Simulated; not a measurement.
# In2Au, PBE: a self-consistent calculation at fixed positions

Program: an electronic-structure code (development build), plane waves with its own PAW datasets. The cell is a known structure type with other elements put in, then strained and with its atoms displaced. It was generated, and needn't be a real material.

## Input

Lengths are in Å, energies in eV and positions fractional. Keys for the starting density, mixing and convergence are left out.

```yaml
crystal:
  lattice:
    - [-0.041951, 3.341929, 3.270912]
    - [3.148796, -0.048302, 3.277263]
    - [3.042568, 3.242051, 0.057926]
  atoms:
    - { symbol: In, position: [0.246307, 0.236447, 0.250152] }
    - { symbol: In, position: [0.673214, 0.707705, 0.807578] }
    - { symbol: Au, position: [0.004798, 0.022249, 0.053148] }
kpoints:
  mp_grid: { grid: [5, 5, 5], shift: [0.0, 0.0, 0.0] }
magnetization:
  spin_polarized: false
scf:
  occupations: { method: fermi_dirac }
  lower_state_search: "off"
hamiltonian:
  pseudopotentials: { kind: paw }
  xc: pbe
basis:
  ecutwfc: 420
```

## Result

- Free energy: -24344.7314 eV per cell, -8114.9105 eV per atom (its zero depends on the PAW datasets)
- Energy extrapolated to zero smearing: -24344.7133 eV per cell
- Valence electrons: 45
- k-points at the start of the run: 63
- Spin: not polarised

Electrons near each atom are the smooth valence density's integral over a sphere (radii in Å: In 1.40, Au 1.40). The spheres may overlap, only waves up to 11 Å⁻¹ are summed, and the values aren't ionic charges.

| Atom | Electrons |
|---|---|
| In 1 | 11.63 |
| In 2 | 11.60 |
| Au 3 | 18.13 |

Long-wave Fourier components of the smooth valence density, as its integral over the cell times exp(-iG·r), in electrons:

| h k l | d, Å | Re | Im |
|---|---|---|---|
| 0 1 0 | 3.785 | 12.2 | -2.24 |
| 1 0 0 | 3.771 | 9.91 | -1.46 |
| 1 1 1 | 3.707 | 14.4 | -6.06 |
| 0 0 1 | 3.619 | 15.8 | -5.00 |
| 1 0 1 | 3.313 | -4.45 | -5.70 |
| 1 1 0 | 3.244 | -1.59 | -8.47 |
| 0 1 1 | 3.114 | -4.77 | -5.43 |
| 2 1 1 | 2.337 | 17.1 | 0.69 |
| 1 -1 0 | 2.323 | 20.1 | 1.83 |
| 0 1 -1 | 2.299 | 18.8 | 5.49 |
| 1 2 1 | 2.270 | 16.7 | -0.61 |
| 1 0 -1 | 2.224 | 16.9 | 6.66 |
| 1 1 2 | 2.218 | 16.4 | -5.38 |
| 2 0 1 | 2.014 | 9.01 | -1.90 |

This state isn't known to be the ground state.
